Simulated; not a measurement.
# Cl6Ru2, r2SCAN with spin-orbit coupling: a self-consistent calculation at fixed positions

Program: an electronic-structure code (development build), plane waves with its own PAW datasets. The cell matches entry 1539543 of the Crystallography Open Database, at 1.020 times its volume per atom.

## Input

Lengths are in Å, energies in eV and positions fractional. Keys for the starting density, mixing and convergence are left out.

```yaml
crystal:
  lattice:
    - [6.166527, 0.0, 0.0]
    - [-3.083264, 5.340374, 0.0]
    - [0.0, 0.0, 5.691327]
  atoms:
    - { symbol: Cl, position: [0.31, 0.0, 0.25] }
    - { symbol: Cl, position: [0.31, 0.31, 0.75] }
    - { symbol: Cl, position: [0.0, 0.31, 0.25] }
    - { symbol: Cl, position: [0.69, 0.0, 0.75] }
    - { symbol: Cl, position: [0.69, 0.69, 0.25] }
    - { symbol: Cl, position: [0.0, 0.69, 0.75] }
    - { symbol: Ru, position: [0.0, 0.0, 0.0], spin: 2, spin_axis: [0.0, 0.0, 1.0] }
    - { symbol: Ru, position: [0.0, 0.0, 0.5], spin: 2, spin_axis: [0.0, 0.0, 1.0] }
kpoints:
  mp_grid: { grid: [4, 4, 3], shift: [0.0, 0.0, 0.5] }
magnetization:
  noncollinear: true
  spin_orbit: true
scf:
  occupations: { method: fermi_dirac }
hamiltonian:
  pseudopotentials: { kind: paw_fr }
  xc: r2scan
basis:
  ecutwfc: 500
```

## Result

- Free energy: -18273.6384 eV per cell, -2284.2048 eV per atom (its zero depends on the PAW datasets)
- Energy extrapolated to zero smearing: -18273.5649 eV per cell
- Valence electrons: 74
- k-points at the start of the run: 8
- Spin: spinor wavefunctions
- Total spin moment of the cell: about (0.0, 0.0, 0.0) μB

Electrons near each atom are the smooth valence density's integral over a sphere (radii in Å: Cl 1.28, Ru 1.40). The spheres may overlap, only waves up to 11 Å⁻¹ are summed, and the values aren't ionic charges. The spin moments are the program's own, under a smooth weight round each atom that overlaps its neighbours', so an atom can show some of a neighbour's spin and they needn't add up to the total.

| Atom | Electrons | Spin moment (x, y, z), μB |
|---|---|---|
| Cl 1 | 6.24 | 0.00, 0.00, 0.00 |
| Cl 2 | 6.24 | 0.00, 0.00, 0.00 |
| Cl 3 | 6.24 | 0.00, 0.00, 0.00 |
| Cl 4 | 6.24 | 0.00, 0.00, 0.00 |
| Cl 5 | 6.24 | 0.00, 0.00, 0.00 |
| Cl 6 | 6.24 | 0.00, 0.00, 0.00 |
| Ru 7 | 15.17 | 0.00, 0.00, 0.01 |
| Ru 8 | 15.17 | 0.00, 0.00, 0.01 |

Long-wave Fourier components of the smooth valence density, as the integral over the cell of the density times exp(-iG·r), in electrons:

| h k l | d, Å | Re | Im |
|---|---|---|---|
| 1 -1 0 | 5.340 | 29.5 | 0.00 |
| 0 1 0 | 5.340 | 29.5 | 0.00 |
| 1 0 0 | 5.340 | 29.5 | 0.00 |
| 1 -2 0 | 3.083 | 9.12 | 0.00 |
| 1 1 0 | 3.083 | 9.12 | 0.00 |
| 2 -1 0 | 3.083 | 9.12 | 0.00 |
| 0 0 2 | 2.846 | -1.15 | 0.00 |
| 1 -2 1 | 2.711 | -14.9 | 0.00 |
| 1 -2 -1 | 2.711 | 14.9 | 0.00 |
| 1 1 1 | 2.711 | -14.9 | 0.00 |
| 1 1 -1 | 2.711 | 14.9 | 0.00 |
| 2 -1 1 | 2.711 | 14.9 | 0.00 |
| 2 -1 -1 | 2.711 | -14.9 | 0.00 |
| 2 -2 0 | 2.670 | 14.0 | 0.00 |

This state isn't known to be the ground state.
